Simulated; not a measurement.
# Cl2MnAg, HSE06: a self-consistent calculation at fixed positions

Program: an electronic-structure code (development build), plane waves with its own PAW datasets. The cell is a known structure type with other elements put in, at an estimated volume. It was generated, and needn't be a real material.

## Input

Lengths are in Å, energies in eV and positions fractional. Keys for the starting density, mixing and convergence are left out.

```yaml
crystal:
  lattice:
    - [3.679612, 0.0, 0.0]
    - [-1.839806, 3.186637, 0.0]
    - [-1.839806, 1.062212, 7.051506]
  atoms:
    - { symbol: Cl, position: [0.14, 0.86, 0.42], spin: 0.0 }
    - { symbol: Mn, position: [0.73, 0.27, 0.19], spin: 4.5 }
    - { symbol: Ag, position: [0.27, 0.73, 0.81], spin: 0.0 }
    - { symbol: Cl, position: [0.0, 0.0, 0.0], spin: 0.0 }
kpoints:
  mp_grid: { grid: [3, 3, 2], shift: [0, 0, 0] }
magnetization:
  spin_polarized: true
scf:
  occupations: { method: fermi_dirac }
hamiltonian:
  pseudopotentials: { kind: paw }
  xc: hse06
basis:
  ecutwfc: 420
```

## Result

The hybrid ran on the mesh above. Its free energy and density were then corrected to a 6×6×3 mesh, by adding the change that a PBE run showed between the two meshes.

- Free energy: -13653.3482 eV per cell, -3413.3371 eV per atom (its zero depends on the PAW datasets)
- Valence electrons: 48
- k-points at the start of the run: 8
- Spin: collinear
- Total spin moment of the cell: about 4.3 μB

Electrons near each atom are the smooth valence density's integral over a sphere (radii in Å: Cl 1.28, Mn 1.40, Ag 1.40). The spheres may overlap, only waves up to 11 Å⁻¹ are summed, and the values aren't ionic charges. The spin moments are the program's own, from other spheres that don't overlap.

| Atom | Electrons | Spin moment, μB |
|---|---|---|
| Cl 1 | 6.24 | 0.04 |
| Mn 2 | 13.92 | 4.17 |
| Ag 3 | 18.02 | 0.00 |
| Cl 4 | 6.43 | 0.03 |

Long-wave Fourier components of the smooth valence density, as its integral over the cell times exp(-iG·r), in electrons:

| h k l | d, Å | Re | Im |
|---|---|---|---|
| 0 0 1 | 7.051 | 12.2 | 0.43 |
| 0 0 2 | 3.526 | -11.9 | 5.50 |
| 0 1 0 | 3.151 | 3.08 | 5.36 |
| 1 0 0 | 3.151 | 3.08 | -5.36 |
| 1 -1 -1 | 3.151 | 3.08 | 5.36 |
| 0 1 1 | 3.051 | -19.6 | -2.91 |
| 1 0 -1 | 3.051 | -19.6 | 2.91 |
| 1 -1 0 | 3.051 | -19.6 | -2.91 |
| 0 1 -1 | 2.729 | 19.1 | -0.13 |
| 1 0 1 | 2.729 | 19.1 | 0.13 |
| 1 -1 -2 | 2.729 | 19.0 | -0.13 |
| 0 1 2 | 2.545 | -10.2 | 1.07 |
| 1 0 -2 | 2.545 | -10.2 | -1.07 |
| 1 -1 1 | 2.545 | -10.2 | 1.07 |

This state isn't known to be the ground state.
